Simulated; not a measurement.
# Br2N2Hf2, PBE: a self-consistent calculation at fixed positions

Program: an electronic-structure code (development build), plane waves with its own PAW datasets. The cell is a slab in vacuum. It was generated, and needn't be a real material.

## Input

Lengths are in Å, energies in eV and positions fractional. Keys for the starting density, mixing and convergence are left out.

```yaml
crystal:
  lattice:
    - [4.181533, 0.0, 0.0]
    - [-0.009361, -9.567701, 0.0]
    - [0.0, 0.0, 20.77493994]
  atoms:
    - { symbol: Br, position: [0.259448, 0.2549, 0.51351679] }
    - { symbol: Br, position: [0.735337, 0.617151, 0.48722732] }
    - { symbol: "N", position: [0.259803, 0.935517, 0.45471395] }
    - { symbol: "N", position: [0.725521, 0.92934, 0.55029014] }
    - { symbol: Hf, position: [0.222009, 0.974131, 0.55509939] }
    - { symbol: Hf, position: [0.753645, 0.885245, 0.44490061] }
kpoints:
  mp_grid: { grid: [4, 2, 1], shift: [0.0, 0.0, 0.0] }
magnetization:
  spin_polarized: false
scf:
  occupations: { method: fermi_dirac }
hamiltonian:
  pseudopotentials: { kind: paw }
  xc: pbe
basis:
  ecutwfc: 420
efield:
  axis: 3
  dipole_correction: true
```

## Result

- Free energy: -37781.3270 eV per cell, -6296.8878 eV per atom (its zero depends on the PAW datasets)
- Energy extrapolated to zero smearing: -37781.3267 eV per cell
- Valence electrons: 76
- k-points at the start of the run: 6
- Spin: not polarised

Electrons near each atom are the smooth valence density's integral over a sphere (radii in Å: Br 1.40, N 1.02, Hf 1.40). The spheres may overlap, only waves up to 11 Å⁻¹ are summed, and the values aren't ionic charges.

| Atom | Electrons |
|---|---|
| Br 1 | 5.99 |
| Br 2 | 6.01 |
| N 3 | 4.87 |
| N 4 | 4.84 |
| Hf 5 | 23.99 |
| Hf 6 | 23.92 |

Long-wave Fourier components of the smooth valence density, as the integral over the cell of the density times exp(-iG·r), in electrons:

| h k l | d, Å | Re | Im |
|---|---|---|---|
| 0 0 1 | 20.775 | -71.7 | 0.20 |
| 0 0 2 | 10.387 | 59.6 | -0.34 |
| 0 1 0 | 9.568 | 46.4 | 21.9 |
| 0 1 1 | 8.690 | -38.3 | -18.0 |
| 0 1 -1 | 8.690 | -48.0 | -22.8 |
| 0 1 2 | 7.037 | 25.3 | 11.8 |
| 0 1 -2 | 7.037 | 43.2 | 20.7 |
| 0 0 3 | 6.925 | -41.9 | 0.37 |
| 0 1 3 | 5.610 | -9.60 | -4.43 |
| 0 1 -3 | 5.610 | -33.0 | -15.9 |
| 0 0 4 | 5.194 | 21.8 | -0.29 |
| 0 2 0 | 4.784 | 24.3 | 30.0 |
| 0 2 1 | 4.662 | -18.4 | -22.5 |
| 0 2 -1 | 4.662 | -26.8 | -33.3 |

This state isn't known to be the ground state.
